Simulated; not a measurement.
# B2Au, PBE: a self-consistent calculation at fixed positions

Program: an electronic-structure code (development build), plane waves with its own PAW datasets. The cell is a known structure type with other elements put in, then strained and with its atoms displaced. It was generated, and needn't be a real material.

## Input

Lengths are in Å, energies in eV and positions fractional. Keys for the starting density, mixing and convergence are left out.

```yaml
crystal:
  lattice:
    - [2.926726, 0.007538, 0.032213]
    - [-1.456835, 2.678369, -0.0005]
    - [0.03479, 0.019462, 3.137383]
  atoms:
    - { symbol: B, position: [0.352692, 0.691411, 0.491278] }
    - { symbol: B, position: [0.695934, 0.378999, 0.493019] }
    - { symbol: Au, position: [0.969434, 0.961141, 0.011568] }
kpoints:
  mp_grid: { grid: [7, 7, 6], shift: [0.0, 0.0, 0.5] }
magnetization:
  spin_polarized: false
scf:
  occupations: { method: fermi_dirac }
  lower_state_search: "off"
hamiltonian:
  pseudopotentials: { kind: paw }
  xc: pbe
basis:
  ecutwfc: 420
```

## Result

- Free energy: -13456.8692 eV per cell, -4485.6231 eV per atom (its zero depends on the PAW datasets)
- Energy extrapolated to zero smearing: -13456.8484 eV per cell
- Valence electrons: 25
- k-points at the start of the run: 147
- Spin: not polarised

Electrons near each atom are the smooth valence density's integral over a sphere (radii in Å: B 1.15, Au 1.40). The spheres may overlap, only waves up to 11 Å⁻¹ are summed, and the values aren't ionic charges.

| Atom | Electrons |
|---|---|
| B 1 | 3.68 |
| B 2 | 3.65 |
| Au 3 | 18.55 |

Long-wave Fourier components of the smooth valence density, as its integral over the cell times exp(-iG·r), in electrons:

| h k l | d, Å | Re | Im |
|---|---|---|---|
| 0 0 1 | 3.137 | 8.96 | -1.03 |
| 0 1 0 | 2.682 | 8.83 | 2.86 |
| 1 0 0 | 2.574 | 8.83 | 2.08 |
| 1 -1 0 | 2.564 | 8.98 | -0.59 |
| 0 1 1 | 2.050 | 8.00 | 1.16 |
| 0 1 -1 | 2.026 | 7.55 | 2.11 |
| 1 0 1 | 2.015 | 7.63 | 0.82 |
| 1 -1 1 | 1.998 | 7.51 | -0.84 |
| 1 -1 -1 | 1.972 | 7.38 | 0.14 |
| 1 0 -1 | 1.966 | 7.11 | 1.74 |
| 0 0 2 | 1.568 | 4.67 | -0.58 |
| 1 1 0 | 1.529 | 3.63 | 1.65 |
| 1 -2 0 | 1.522 | 3.78 | -1.13 |
| 2 -1 0 | 1.463 | 3.38 | 0.49 |

This state isn't known to be the ground state.
